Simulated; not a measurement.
# CsHgCl3, r2SCAN: a self-consistent calculation at fixed positions

Program: an electronic-structure code (development build), plane waves with its own PAW datasets. The cell matches entry 1010121 of the Crystallography Open Database, at 1.020 times its volume per atom.

## Input

Lengths are in Å, energies in eV and positions fractional. Keys for the starting density, mixing and convergence are left out.

```yaml
crystal:
  lattice:
    - [5.476544, 0.0, 0.0]
    - [0.0, 5.476544, 0.0]
    - [0.0, 0.0, 5.476544]
  atoms:
    - { symbol: Cs, position: [0.0, 0.0, 0.0] }
    - { symbol: Hg, position: [0.5, 0.5, 0.5] }
    - { symbol: Cl, position: [0.0, 0.5, 0.5] }
    - { symbol: Cl, position: [0.5, 0.0, 0.5] }
    - { symbol: Cl, position: [0.5, 0.5, 0.0] }
kpoints:
  mp_grid: { grid: [4, 4, 4], shift: [0.5, 0.5, 0.5] }
magnetization:
  spin_polarized: false
scf:
  occupations: { method: fermi_dirac }
  lower_state_search: "off"
hamiltonian:
  pseudopotentials: { kind: paw }
  xc: r2scan
basis:
  ecutwfc: 500
```

## Result

- Free energy: -22771.3237 eV per cell, -4554.2647 eV per atom (its zero depends on the PAW datasets)
- Energy extrapolated to zero smearing: -22771.3228 eV per cell
- Valence electrons: 50
- k-points at the start of the run: 4
- Spin: not polarised

Electrons near each atom are the smooth valence density's integral over a sphere (radii in Å: Cs 1.40, Hg 1.40, Cl 1.28). The spheres may overlap, only waves up to 11 Å⁻¹ are summed, and the values aren't ionic charges.

| Atom | Electrons |
|---|---|
| Cs 1 | 6.66 |
| Hg 2 | 18.31 |
| Cl 3 | 6.17 |
| Cl 4 | 6.17 |
| Cl 5 | 6.17 |

Long-wave Fourier components of the smooth valence density, as its integral over the cell times exp(-iG·r), in electrons:

| h k l | d, Å | Re | Im |
|---|---|---|---|
| 0 0 1 | 5.476 | -16.5 | 0.00 |
| 0 1 0 | 5.476 | -16.5 | 0.00 |
| 1 0 0 | 5.476 | -16.5 | 0.00 |
| 0 1 1 | 3.873 | 14.4 | 0.00 |
| 0 1 -1 | 3.873 | 14.4 | 0.00 |
| 1 0 1 | 3.873 | 14.4 | 0.00 |
| 1 0 -1 | 3.873 | 14.4 | 0.00 |
| 1 1 0 | 3.873 | 14.4 | 0.00 |
| 1 -1 0 | 3.873 | 14.4 | 0.00 |
| 1 1 1 | 3.162 | 1.64 | 0.00 |
| 1 1 -1 | 3.162 | 1.64 | 0.00 |
| 1 -1 1 | 3.162 | 1.64 | 0.00 |
| 1 -1 -1 | 3.162 | 1.64 | 0.00 |
| 0 0 2 | 2.738 | 23.0 | 0.00 |

This state isn't known to be the ground state.
